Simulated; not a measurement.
# F12Ba2Pb2, a composed functional: a self-consistent calculation at fixed positions

Program: an electronic-structure code (development build), plane waves with its own PAW datasets. The cell is strained, with displaced atoms. It was generated, and needn't be a real material.

## Input

Lengths are in Å, energies in eV and positions fractional. Keys for the starting density, mixing and convergence are left out.

```yaml
crystal:
  lattice:
    - [5.62663, 0.688992, -4.935775]
    - [-0.615873, 4.981051, -0.037128]
    - [4.468142, -0.720454, 4.9742]
  atoms:
    - { symbol: F, position: [0.198522, 0.238711, 0.062913] }
    - { symbol: F, position: [0.710507, 0.220403, 0.577995] }
    - { symbol: F, position: [0.304619, 0.266853, 0.547932] }
    - { symbol: F, position: [0.809798, 0.299057, 0.038319] }
    - { symbol: F, position: [0.990063, 0.861499, 0.264609] }
    - { symbol: F, position: [0.493228, 0.816825, 0.761088] }
    - { symbol: F, position: [0.299665, 0.744837, 0.426022] }
    - { symbol: F, position: [0.803597, 0.748263, 0.930946] }
    - { symbol: F, position: [0.958132, 0.148925, 0.744965] }
    - { symbol: F, position: [0.516855, 0.099346, 0.233015] }
    - { symbol: F, position: [0.215689, 0.73859, 0.92696] }
    - { symbol: F, position: [0.712289, 0.758864, 0.43443] }
    - { symbol: Ba, position: [0.005832, 0.494956, 0.505845] }
    - { symbol: Ba, position: [0.466834, 0.488597, 0.994634] }
    - { symbol: Pb, position: [0.984715, 0.015064, 0.0187] }
    - { symbol: Pb, position: [0.509858, 0.974189, 0.482729] }
kpoints:
  mp_grid: { grid: [3, 4, 3], shift: [0.0, 0.0, 0.0] }
magnetization:
  spin_polarized: false
scf:
  occupations: { method: fermi_dirac }
  lower_state_search: "off"
hamiltonian:
  pseudopotentials: { kind: paw }
  xc: { exchange: { slater: 0.66, rpw86: 0.34 }, correlation: lyp }
basis:
  ecutwfc: 420
```

## Result

- Free energy: -44484.2195 eV per cell, -2780.2637 eV per atom (its zero depends on the PAW datasets)
- Energy extrapolated to zero smearing: -44484.2195 eV per cell
- Valence electrons: 132
- k-points at the start of the run: 19
- Spin: not polarised

Electrons near each atom are the smooth valence density's integral over a sphere (radii in Å: F 0.96, Ba 1.40, Pb 1.40). The spheres may overlap, only waves up to 11 Å⁻¹ are summed, and the values aren't ionic charges.

| Atom | Electrons |
|---|---|
| F 1 | 6.73 |
| F 2 | 6.71 |
| F 3 | 6.67 |
| F 4 | 6.73 |
| F 5 | 6.71 |
| F 6 | 6.66 |
| F 7 | 6.72 |
| F 8 | 6.71 |
| F 9 | 6.68 |
| F 10 | 6.74 |
| F 11 | 6.67 |
| F 12 | 6.78 |
| Ba 13 | 7.29 |
| Ba 14 | 7.34 |
| Pb 15 | 12.77 |
| Pb 16 | 12.90 |

Long-wave Fourier components of the smooth valence density, as the integral over the cell of the density times exp(-iG·r), in electrons:

| h k l | d, Å | Re | Im |
|---|---|---|---|
| 1 0 0 | 7.516 | 0.61 | 2.56 |
| 0 0 1 | 6.598 | 0.71 | -0.85 |
| 1 0 1 | 4.965 | 18.2 | -0.71 |
| 1 0 -1 | 4.952 | 22.5 | -0.62 |
| 0 1 0 | 4.924 | 22.7 | 2.37 |
| 0 1 -1 | 4.372 | -3.51 | 1.89 |
| 1 1 0 | 4.127 | 0.58 | -0.06 |
| 1 -1 0 | 4.111 | -2.15 | 9.74 |
| 1 1 -1 | 3.783 | 14.3 | -8.12 |
| 1 -1 1 | 3.776 | 10.3 | -3.71 |
| 2 0 0 | 3.758 | 9.94 | 8.63 |
| 0 1 1 | 3.625 | -0.76 | -7.34 |
| 0 0 2 | 3.299 | 32.7 | 3.04 |
| 1 1 1 | 3.271 | 33.6 | 2.05 |

This state isn't known to be the ground state.
